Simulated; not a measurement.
# Pr2FeSi4, PBEsol: a self-consistent calculation at fixed positions

Program: an electronic-structure code (development build), plane waves with its own PAW datasets. The cell is a crystal's, with a point defect. It was generated, and needn't be a real material.

## Input

Lengths are in Å, energies in eV and positions fractional. Keys for the starting density, mixing and convergence are left out.

```yaml
crystal:
  lattice:
    - [4.036198, -0.013859, 0.062409]
    - [2.046879, -8.485524, 0.094336]
    - [-0.061086, 0.029758, -4.042514]
  atoms:
    - { symbol: Pr, position: [0.067004, 0.798289, 0.781244] }
    - { symbol: Pr, position: [0.958655, 0.204068, 0.287766] }
    - { symbol: Fe, position: [0.731848, 0.50002, 0.745138] }
    - { symbol: Si, position: [0.465211, 0.063989, 0.76699] }
    - { symbol: Si, position: [0.499325, 0.917592, 0.245514] }
    - { symbol: Si, position: [0.361951, 0.350389, 0.739942] }
    - { symbol: Si, position: [0.659051, 0.632146, 0.262208] }
kpoints:
  mp_grid: { grid: [5, 2, 5], shift: [0.5, 0.5, 0.0] }
magnetization:
  spin_polarized: false
scf:
  occupations: { method: fermi_dirac }
  lower_state_search: "off"
hamiltonian:
  pseudopotentials: { kind: paw }
  xc: pbesol
basis:
  ecutwfc: 420
```

## Result

- Free energy: -20620.0833 eV per cell, -2945.7262 eV per atom (its zero depends on the PAW datasets)
- Energy extrapolated to zero smearing: -20619.6749 eV per cell
- Valence electrons: 58
- k-points at the start of the run: 25
- Spin: not polarised

Electrons near each atom are the smooth valence density's integral over a sphere (radii in Å: Pr 1.40, Fe 1.40, Si 1.40). The spheres may overlap, only waves up to 11 Å⁻¹ are summed, and the values aren't ionic charges.

| Atom | Electrons |
|---|---|
| Pr 1 | 10.48 |
| Pr 2 | 10.49 |
| Fe 3 | 15.93 |
| Si 4 | 3.62 |
| Si 5 | 3.62 |
| Si 6 | 3.44 |
| Si 7 | 3.42 |

Long-wave Fourier components of the smooth valence density, as its integral over the cell times exp(-iG·r), in electrons:

| h k l | d, Å | Re | Im |
|---|---|---|---|
| 0 1 0 | 8.478 | -6.79 | 0.07 |
| 0 2 0 | 4.239 | 1.57 | 0.42 |
| 0 0 1 | 4.041 | -0.74 | 13.2 |
| 1 1 0 | 3.931 | 6.12 | -14.4 |
| 1 0 0 | 3.919 | 6.86 | 11.5 |
| 0 1 -1 | 3.669 | 9.92 | 15.3 |
| 0 1 1 | 3.627 | -8.40 | -9.36 |
| 1 2 0 | 3.294 | -8.24 | 12.3 |
| 1 -1 0 | 3.274 | 1.38 | -12.4 |
| 0 2 -1 | 2.946 | 6.24 | -10.0 |
| 0 2 1 | 2.904 | -6.09 | 12.4 |
| 1 1 -1 | 2.865 | -0.72 | 0.20 |
| 1 0 -1 | 2.851 | 5.90 | 0.51 |
| 0 3 0 | 2.826 | -17.1 | 0.52 |

This state isn't known to be the ground state.
